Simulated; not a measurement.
# TlSe2, r2SCAN: a self-consistent calculation at fixed positions

Program: an electronic-structure code (development build), plane waves with its own PAW datasets. The cell is a known structure type with other elements put in, at an estimated volume. It was generated, and needn't be a real material.

## Input

Lengths are in Å, energies in eV and positions fractional. Keys for the starting density, mixing and convergence are left out.

```yaml
crystal:
  lattice:
    - [0.0, 3.496442, 3.496442]
    - [3.496442, 0.0, 3.496442]
    - [3.496442, 3.496442, 0.0]
  atoms:
    - { symbol: Tl, position: [0.0, 0.0, 0.0] }
    - { symbol: Se, position: [0.25, 0.25, 0.25] }
    - { symbol: Se, position: [0.75, 0.75, 0.75] }
kpoints:
  mp_grid: { grid: [5, 5, 5], shift: [0.0, 0.0, 0.0] }
magnetization:
  spin_polarized: false
scf:
  occupations: { method: cold, width: 0.1585 }
  lower_state_search: "off"
hamiltonian:
  pseudopotentials: { kind: paw }
  xc: r2scan
basis:
  ecutwfc: 500
```

## Result

- Free energy: -22413.7990 eV per cell, -7471.2663 eV per atom (its zero depends on the PAW datasets)
- Energy extrapolated to zero smearing: -22413.7975 eV per cell
- Valence electrons: 45
- k-points at the start of the run: 10
- Spin: not polarised

Electrons near each atom are the smooth valence density's integral over a sphere (radii in Å: Tl 1.40, Se 1.40). The spheres may overlap, only waves up to 11 Å⁻¹ are summed, and the values aren't ionic charges.

| Atom | Electrons |
|---|---|
| Tl 1 | 11.08 |
| Se 2 | 14.75 |
| Se 3 | 14.75 |

Long-wave Fourier components of the smooth valence density, as its integral over the cell times exp(-iG·r), in electrons:

| h k l | d, Å | Re | Im |
|---|---|---|---|
| 1 1 1 | 4.037 | 8.84 | 0.00 |
| 0 0 1 | 4.037 | 8.84 | 0.00 |
| 0 1 0 | 4.037 | 8.84 | 0.00 |
| 1 0 0 | 4.037 | 8.84 | 0.00 |
| 0 1 1 | 3.496 | -15.8 | 0.00 |
| 1 0 1 | 3.496 | -15.8 | 0.00 |
| 1 1 0 | 3.496 | -15.8 | 0.00 |
| 1 1 2 | 2.472 | 24.3 | 0.00 |
| 1 2 1 | 2.472 | 24.3 | 0.00 |
| 1 -1 0 | 2.472 | 24.3 | 0.00 |
| 2 1 1 | 2.472 | 24.3 | 0.00 |
| 0 1 -1 | 2.472 | 24.3 | 0.00 |
| 1 0 -1 | 2.472 | 24.3 | 0.00 |
| 0 1 2 | 2.108 | 4.22 | 0.00 |

This state isn't known to be the ground state.
